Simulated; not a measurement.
# Zn4Rh4, PBE: a self-consistent calculation at fixed positions

Program: an electronic-structure code (development build), plane waves with its own PAW datasets. The cell is a slab in vacuum. It was generated, and needn't be a real material.

## Input

Lengths are in Å, energies in eV and positions fractional. Keys for the starting density, mixing and convergence are left out.

```yaml
crystal:
  lattice:
    - [3.316542, 0.0, 0.0]
    - [0.006848, -4.06685, 0.0]
    - [0.0, 0.0, 16.253415]
  atoms:
    - { symbol: Zn, position: [0.505773, 0.509548, 0.188072] }
    - { symbol: Zn, position: [0.507691, 0.490875, 0.439584] }
    - { symbol: Zn, position: [0.502931, 0.002388, 0.060944] }
    - { symbol: Zn, position: [0.518443, 0.002684, 0.315281] }
    - { symbol: Rh, position: [0.973411, 0.001674, 0.191407] }
    - { symbol: Rh, position: [0.021896, 0.001376, 0.440556] }
    - { symbol: Rh, position: [0.999112, 0.494253, 0.062284] }
    - { symbol: Rh, position: [0.008435, 0.486243, 0.314996] }
kpoints:
  mp_grid: { grid: [5, 5, 1], shift: [0.5, 0.0, 0.0] }
magnetization:
  spin_polarized: true
scf:
  occupations: { method: cold, width: 0.0236 }
hamiltonian:
  pseudopotentials: { kind: paw }
  xc: pbe
basis:
  ecutwfc: 420
```

## Result

- Free energy: -38887.5913 eV per cell, -4860.9489 eV per atom (its zero depends on the PAW datasets)
- Energy extrapolated to zero smearing: -38887.5914 eV per cell
- Valence electrons: 116
- k-points at the start of the run: 13
- Spin: collinear
- Total spin moment of the cell: about 0.0 μB

Electrons near each atom are the smooth valence density's integral over a sphere (radii in Å: Zn 1.40, Rh 1.40). The spheres may overlap, only waves up to 11 Å⁻¹ are summed, and the values aren't ionic charges. The spin moments are the program's own, from other spheres that don't overlap.

| Atom | Electrons | Spin moment, μB |
|---|---|---|
| Zn 1 | 11.57 | 0.00 |
| Zn 2 | 11.38 | 0.00 |
| Zn 3 | 11.33 | 0.00 |
| Zn 4 | 11.62 | 0.00 |
| Rh 5 | 16.31 | 0.01 |
| Rh 6 | 16.16 | 0.01 |
| Rh 7 | 16.14 | 0.00 |
| Rh 8 | 16.34 | 0.01 |

Long-wave Fourier components of the smooth valence density, as its integral over the cell times exp(-iG·r), in electrons:

| h k l | d, Å | Re | Im |
|---|---|---|---|
| 0 0 1 | 16.253 | -0.98 | -74.0 |
| 0 0 2 | 8.127 | 0.81 | 0.78 |
| 0 0 3 | 5.418 | 0.13 | -26.7 |
| 0 1 0 | 4.067 | 0.09 | -2.15 |
| 0 0 4 | 4.063 | 1.71 | -0.05 |
| 0 1 1 | 3.945 | -5.12 | 0.73 |
| 0 1 -1 | 3.945 | -2.64 | 0.74 |
| 0 1 2 | 3.637 | 1.05 | 0.04 |
| 0 1 -2 | 3.637 | -1.41 | -0.76 |
| 1 0 0 | 3.317 | 10.6 | 1.76 |
| 0 1 3 | 3.252 | -7.38 | -0.45 |
| 0 1 -3 | 3.252 | -5.73 | -2.38 |
| 0 0 5 | 3.251 | 0.12 | -22.7 |
| 1 0 1 | 3.250 | 1.84 | -4.91 |

This state isn't known to be the ground state.
